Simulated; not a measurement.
# La2O2I2, PBE: a self-consistent calculation at fixed positions

Program: an electronic-structure code (development build), plane waves with its own PAW datasets. The cell is a known structure type with other elements put in, at an estimated volume. It was generated, and needn't be a real material.

## Input

Lengths are in Å, energies in eV and positions fractional. Keys for the starting density, mixing and convergence are left out.

```yaml
crystal:
  lattice:
    - [3.96541, 0.0, 0.0]
    - [0.0, 3.96541, 0.0]
    - [0.0, 0.0, 9.122529]
  atoms:
    - { symbol: La, position: [0.0, 0.5, 0.12] }
    - { symbol: La, position: [0.5, 0.0, 0.88] }
    - { symbol: O, position: [0.0, 0.0, 0.0] }
    - { symbol: O, position: [0.5, 0.5, 0.0] }
    - { symbol: I, position: [0.0, 0.5, 0.675] }
    - { symbol: I, position: [0.5, 0.0, 0.325] }
kpoints:
  mp_grid: { grid: [5, 5, 2], shift: [0.5, 0.5, 0.0] }
magnetization:
  spin_polarized: false
scf:
  occupations: { method: fermi_dirac }
  lower_state_search: "off"
hamiltonian:
  pseudopotentials: { kind: paw }
  xc: pbe
basis:
  ecutwfc: 420
```

## Result

- Free energy: -28671.6518 eV per cell, -4778.6086 eV per atom (its zero depends on the PAW datasets)
- Energy extrapolated to zero smearing: -28671.6518 eV per cell
- Valence electrons: 68
- k-points at the start of the run: 12
- Spin: not polarised

Electrons near each atom are the smooth valence density's integral over a sphere (radii in Å: La 1.40, O 0.95, I 1.40). The spheres may overlap, only waves up to 11 Å⁻¹ are summed, and the values aren't ionic charges.

| Atom | Electrons |
|---|---|
| La 1 | 8.49 |
| La 2 | 8.49 |
| O 3 | 5.82 |
| O 4 | 5.82 |
| I 5 | 15.17 |
| I 6 | 15.17 |

Long-wave Fourier components of the smooth valence density, as its integral over the cell times exp(-iG·r), in electrons:

| h k l | d, Å | Re | Im |
|---|---|---|---|
| 0 0 1 | 9.123 | 11.3 | 0.00 |
| 0 0 2 | 4.561 | -3.99 | 0.00 |
| 0 1 1 | 3.637 | 0.00 | -13.7 |
| 0 1 -1 | 3.637 | 0.00 | 13.7 |
| 1 0 1 | 3.637 | 0.00 | 13.7 |
| 1 0 -1 | 3.637 | 0.00 | -13.7 |
| 0 0 3 | 3.041 | 24.0 | 0.00 |
| 0 1 2 | 2.993 | 0.00 | 24.5 |
| 0 1 -2 | 2.993 | 0.00 | -24.5 |
| 1 0 2 | 2.993 | 0.00 | -24.5 |
| 1 0 -2 | 2.993 | 0.00 | 24.5 |
| 1 1 0 | 2.804 | -17.5 | 0.00 |
| 1 -1 0 | 2.804 | -17.5 | 0.00 |
| 1 1 1 | 2.680 | 11.8 | 0.00 |

This state isn't known to be the ground state.
